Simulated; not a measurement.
# AgNMn3, r2SCAN: a self-consistent calculation at fixed positions

Program: an electronic-structure code (development build), plane waves with its own PAW datasets. The cell is a slab in vacuum. It was generated, and needn't be a real material.

## Input

Lengths are in Å, energies in eV and positions fractional. Keys for the starting density, mixing and convergence are left out.

```yaml
crystal:
  lattice:
    - [3.855782, 0.0, 0.0]
    - [-0.222762, 5.516796, 0.0]
    - [0.0, 0.0, 18.43972014]
  atoms:
    - { symbol: Ag, position: [0.976253, 0.090596, 0.47166488] }
    - { symbol: "N", position: [0.489283, 0.599245, 0.47182374] }
    - { symbol: Mn, position: [0.460958, 0.880019, 0.53903856] }
    - { symbol: Mn, position: [0.97045, 0.602296, 0.46096144] }
    - { symbol: Mn, position: [0.503173, 0.369361, 0.53651773] }
kpoints:
  mp_grid: { grid: [5, 3, 1], shift: [0.0, 0.5, 0.0] }
magnetization:
  spin_polarized: false
scf:
  occupations: { method: fermi_dirac }
  lower_state_search: "off"
hamiltonian:
  pseudopotentials: { kind: paw }
  xc: r2scan
efield:
  axis: 3
  dipole_correction: true
basis:
  ecutwfc: 500
```

## Result

- Free energy: -19690.9670 eV per cell, -3938.1934 eV per atom (its zero depends on the PAW datasets)
- Energy extrapolated to zero smearing: -19690.7616 eV per cell
- Valence electrons: 69
- k-points at the start of the run: 8
- Spin: not polarised

Electrons near each atom are the smooth valence density's integral over a sphere (radii in Å: Ag 1.40, N 1.02, Mn 1.40). The spheres may overlap, only waves up to 11 Å⁻¹ are summed, and the values aren't ionic charges.

| Atom | Electrons |
|---|---|
| Ag 1 | 18.14 |
| N 2 | 5.05 |
| Mn 3 | 14.33 |
| Mn 4 | 14.70 |
| Mn 5 | 14.75 |

Long-wave Fourier components of the smooth valence density, as its integral over the cell times exp(-iG·r), in electrons:

| h k l | d, Å | Re | Im |
|---|---|---|---|
| 0 0 1 | 18.440 | -66.6 | -0.82 |
| 0 0 2 | 9.220 | 59.6 | 1.65 |
| 0 0 3 | 6.147 | -49.3 | -2.44 |
| 0 1 0 | 5.517 | 0.45 | 0.93 |
| 0 1 1 | 5.285 | 0.21 | 0.17 |
| 0 1 -1 | 5.285 | -1.27 | -1.72 |
| 0 1 2 | 4.734 | -0.65 | -1.40 |
| 0 1 -2 | 4.734 | 2.17 | 2.10 |
| 0 0 4 | 4.610 | 37.2 | 3.11 |
| 0 1 3 | 4.106 | 0.84 | 2.59 |
| 0 1 -3 | 4.106 | -3.04 | -2.01 |
| 1 0 0 | 3.853 | -1.06 | 1.47 |
| 1 0 1 | 3.771 | 2.40 | -11.3 |
| 1 0 -1 | 3.771 | -0.54 | 8.38 |

This state isn't known to be the ground state.
